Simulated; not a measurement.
# B, a composed functional: a self-consistent calculation at fixed positions

Program: an electronic-structure code (development build), plane waves with its own PAW datasets. The system is an isolated atom, molecule or cluster in a periodic box.

## Input

Lengths are in Å, energies in eV and positions fractional. Keys for the starting density, mixing and convergence are left out.

```yaml
crystal:
  lattice:
    - [10.594792, 0.0, 0.0]
    - [0.0, 10.515421, 0.0]
    - [0.0, 0.0, 8.744005]
  atoms:
    - { symbol: B, position: [0.568027, 0.409971, 0.084994] }
kpoints:
  mp_grid: { grid: [1, 1, 1], shift: [0.0, 0.0, 0.0] }
magnetization:
  spin_polarized: false
scf:
  occupations: { method: methfessel_paxton, width: 0.0449 }
  lower_state_search: "off"
hamiltonian:
  pseudopotentials: { kind: paw }
  xc: { exchange: { rpbe: 0.28, rpw86: 0.72 }, correlation: pbe }
basis:
  ecutwfc: 420
```

## Result

- Free energy: -151.7827 eV per cell, -151.7827 eV per atom (its zero depends on the PAW datasets)
- Energy extrapolated to zero smearing: -151.7778 eV per cell
- Valence electrons: 3
- k-points at the start of the run: 1
- Spin: not polarised

Electrons near each atom are the smooth valence density's integral over a sphere (radii in Å: B 1.15). The spheres may overlap, only waves up to 11 Å⁻¹ are summed, and the values aren't ionic charges.

| Atom | Electrons |
|---|---|
| B 1 | 1.88 |

Long-wave Fourier components of the smooth valence density, as its integral over the cell times exp(-iG·r), in electrons:

| h k l | d, Å | Re | Im |
|---|---|---|---|
| 1 0 0 | 10.595 | -2.50 | 1.14 |
| 0 1 0 | 10.515 | -2.32 | -1.47 |
| 0 0 1 | 8.744 | 2.28 | -1.35 |
| 1 1 0 | 7.463 | 2.50 | 0.35 |
| 1 -1 0 | 7.463 | 1.38 | -2.12 |
| 1 0 1 | 6.744 | -1.40 | 2.00 |
| 1 0 -1 | 6.744 | -2.43 | -0.26 |
| 0 1 1 | 6.723 | -2.44 | -0.08 |
| 0 1 -1 | 6.723 | -1.11 | -2.17 |
| 1 1 1 | 5.677 | 2.07 | -0.87 |
| 1 1 -1 | 5.677 | 1.76 | 1.40 |
| 1 -1 1 | 5.677 | 0.10 | -2.25 |
| 1 -1 -1 | 5.677 | 2.02 | -1.00 |
| 2 0 0 | 5.297 | 1.41 | -1.62 |

This state isn't known to be the ground state.
